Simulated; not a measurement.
# F6Au2K2, PBE: a self-consistent calculation at fixed positions

Program: an electronic-structure code (development build), plane waves with its own PAW datasets. The cell is a known structure type with other elements put in, at an estimated volume. It was generated, and needn't be a real material.

## Input

Lengths are in Å, energies in eV and positions fractional. Keys for the starting density, mixing and convergence are left out.

```yaml
crystal:
  lattice:
    - [-0.389018, 6.038526, 0.0]
    - [2.826475, 3.019263, 4.446355]
    - [2.826475, 3.019263, -4.446355]
  atoms:
    - { symbol: F, position: [0.963, 0.239, 0.239] }
    - { symbol: F, position: [0.037, 0.761, 0.761] }
    - { symbol: F, position: [0.5, 0.2305, 0.7695] }
    - { symbol: F, position: [0.5, 0.7695, 0.2305] }
    - { symbol: F, position: [0.442, 0.278, 0.278] }
    - { symbol: F, position: [0.558, 0.722, 0.722] }
    - { symbol: Au, position: [0.5, 0.5, 0.5] }
    - { symbol: K, position: [0.0, 0.2516, 0.7484] }
    - { symbol: K, position: [0.0, 0.7484, 0.2516] }
    - { symbol: Au, position: [0.5, 0.0, 0.0] }
kpoints:
  mp_grid: { grid: [4, 4, 4], shift: [0.5, 0.0, 0.0] }
magnetization:
  spin_polarized: false
scf:
  occupations: { method: fermi_dirac }
  lower_state_search: "off"
hamiltonian:
  pseudopotentials: { kind: paw }
  xc: pbe
basis:
  ecutwfc: 420
```

## Result

- Free energy: -34223.7003 eV per cell, -3422.3700 eV per atom (its zero depends on the PAW datasets)
- Energy extrapolated to zero smearing: -34223.6684 eV per cell
- Valence electrons: 98
- k-points at the start of the run: 20
- Spin: not polarised

Electrons near each atom are the smooth valence density's integral over a sphere (radii in Å: F 0.96, Au 1.40, K 1.40). The spheres may overlap, only waves up to 11 Å⁻¹ are summed, and the values aren't ionic charges.

| Atom | Electrons |
|---|---|
| F 1 | 6.68 |
| F 2 | 6.68 |
| F 3 | 6.68 |
| F 4 | 6.68 |
| F 5 | 6.71 |
| F 6 | 6.71 |
| Au 7 | 17.92 |
| K 8 | 7.80 |
| K 9 | 7.80 |
| Au 10 | 17.95 |

Long-wave Fourier components of the smooth valence density, as its integral over the cell times exp(-iG·r), in electrons:

| h k l | d, Å | Re | Im |
|---|---|---|---|
| 1 0 1 | 4.996 | -0.28 | 0.00 |
| 1 1 0 | 4.996 | -0.28 | 0.00 |
| 0 0 1 | 4.990 | 0.08 | 0.00 |
| 0 1 0 | 4.990 | 0.08 | 0.00 |
| 0 1 -1 | 4.446 | 29.6 | 0.00 |
| 1 0 0 | 4.411 | -28.7 | 0.00 |
| 1 1 1 | 4.136 | -27.8 | 0.00 |
| 1 1 -1 | 3.131 | -23.2 | 0.00 |
| 1 -1 1 | 3.131 | -23.2 | 0.00 |
| 1 0 2 | 3.028 | -22.3 | 0.00 |
| 1 2 0 | 3.028 | -22.3 | 0.00 |
| 2 1 1 | 3.019 | 25.3 | 0.00 |
| 0 1 1 | 3.015 | 23.4 | 0.00 |
| 1 2 -1 | 2.661 | 4.90 | 0.00 |

This state isn't known to be the ground state.
